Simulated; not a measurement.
# ScV2O8K3, PBE: a self-consistent calculation at fixed positions

Program: an electronic-structure code (development build), plane waves with its own PAW datasets. The cell is strained, with displaced atoms. It was generated, and needn't be a real material.

## Input

Lengths are in Å, energies in eV and positions fractional. Keys for the starting density, mixing and convergence are left out.

```yaml
crystal:
  lattice:
    - [5.89529523, 0.06775453, -0.06921151]
    - [-2.88897044, 5.0593522, 0.03348875]
    - [-0.08975474, -0.00167264, 7.39465464]
  atoms:
    - { symbol: Sc, position: [0.99382514, 0.99311845, 0.49743689] }
    - { symbol: V, position: [0.67616218, 0.35164727, 0.74799504] }
    - { symbol: V, position: [0.34723603, 0.67879875, 0.25367861] }
    - { symbol: O, position: [0.66298828, 0.33252243, 0.97328764] }
    - { symbol: O, position: [0.33002998, 0.67202005, 0.03889416] }
    - { symbol: O, position: [0.33233933, 0.17384362, 0.65792423] }
    - { symbol: O, position: [0.81569513, 0.16439867, 0.6689757] }
    - { symbol: O, position: [0.84279232, 0.66511671, 0.6639141] }
    - { symbol: O, position: [0.16690609, 0.34347527, 0.3228244] }
    - { symbol: O, position: [0.14920556, 0.81854153, 0.33654918] }
    - { symbol: O, position: [0.64750413, 0.83490089, 0.32727278] }
    - { symbol: K, position: [0.66719481, 0.34099644, 0.30740742] }
    - { symbol: K, position: [0.32886409, 0.67845702, 0.67900521] }
    - { symbol: K, position: [0.99627762, 0.99075723, 5.65e-06] }
kpoints:
  mp_grid: { grid: [4, 4, 3], shift: [0.5, 0.5, 0.0] }
magnetization:
  spin_polarized: false
scf:
  occupations: { method: cold, width: 0.0858 }
  lower_state_search: "off"
hamiltonian:
  pseudopotentials: { kind: paw }
  xc: pbe
basis:
  ecutwfc: 420
```

## Result

- Free energy: -17128.9023 eV per cell, -1223.4930 eV per atom (its zero depends on the PAW datasets)
- Energy extrapolated to zero smearing: -17128.9023 eV per cell
- Valence electrons: 112
- k-points at the start of the run: 24
- Spin: not polarised

Electrons near each atom are the smooth valence density's integral over a sphere (radii in Å: Sc 1.40, V 1.40, O 0.95, K 1.40). The spheres may overlap, only waves up to 11 Å⁻¹ are summed, and the values aren't ionic charges.

| Atom | Electrons |
|---|---|
| Sc 1 | 9.87 |
| V 2 | 14.36 |
| V 3 | 15.10 |
| O 4 | 5.68 |
| O 5 | 5.77 |
| O 6 | 5.64 |
| O 7 | 5.68 |
| O 8 | 5.75 |
| O 9 | 5.68 |
| O 10 | 5.69 |
| O 11 | 5.82 |
| K 12 | 7.88 |
| K 13 | 7.87 |
| K 14 | 7.81 |

Long-wave Fourier components of the smooth valence density, as its integral over the cell times exp(-iG·r), in electrons:

| h k l | d, Å | Re | Im |
|---|---|---|---|
| 0 0 1 | 7.393 | -14.3 | -1.30 |
| 1 0 0 | 5.152 | -2.39 | 1.02 |
| 0 1 0 | 5.092 | -2.95 | 2.54 |
| 1 -1 0 | 5.051 | -3.40 | -1.17 |
| 1 0 -1 | 4.269 | 10.4 | -0.82 |
| 1 -1 -1 | 4.210 | -23.7 | 0.14 |
| 0 1 -1 | 4.194 | -22.8 | -0.55 |
| 0 1 1 | 4.194 | 10.5 | -1.18 |
| 1 0 1 | 4.186 | -23.0 | 1.92 |
| 1 -1 1 | 4.131 | 11.9 | 0.00 |
| 0 0 2 | 3.696 | -19.6 | -1.69 |
| 1 0 -2 | 3.034 | 19.1 | -1.68 |
| 1 -1 -2 | 3.012 | 14.9 | -1.77 |
| 0 1 -2 | 2.991 | 15.8 | -0.16 |

This state isn't known to be the ground state.
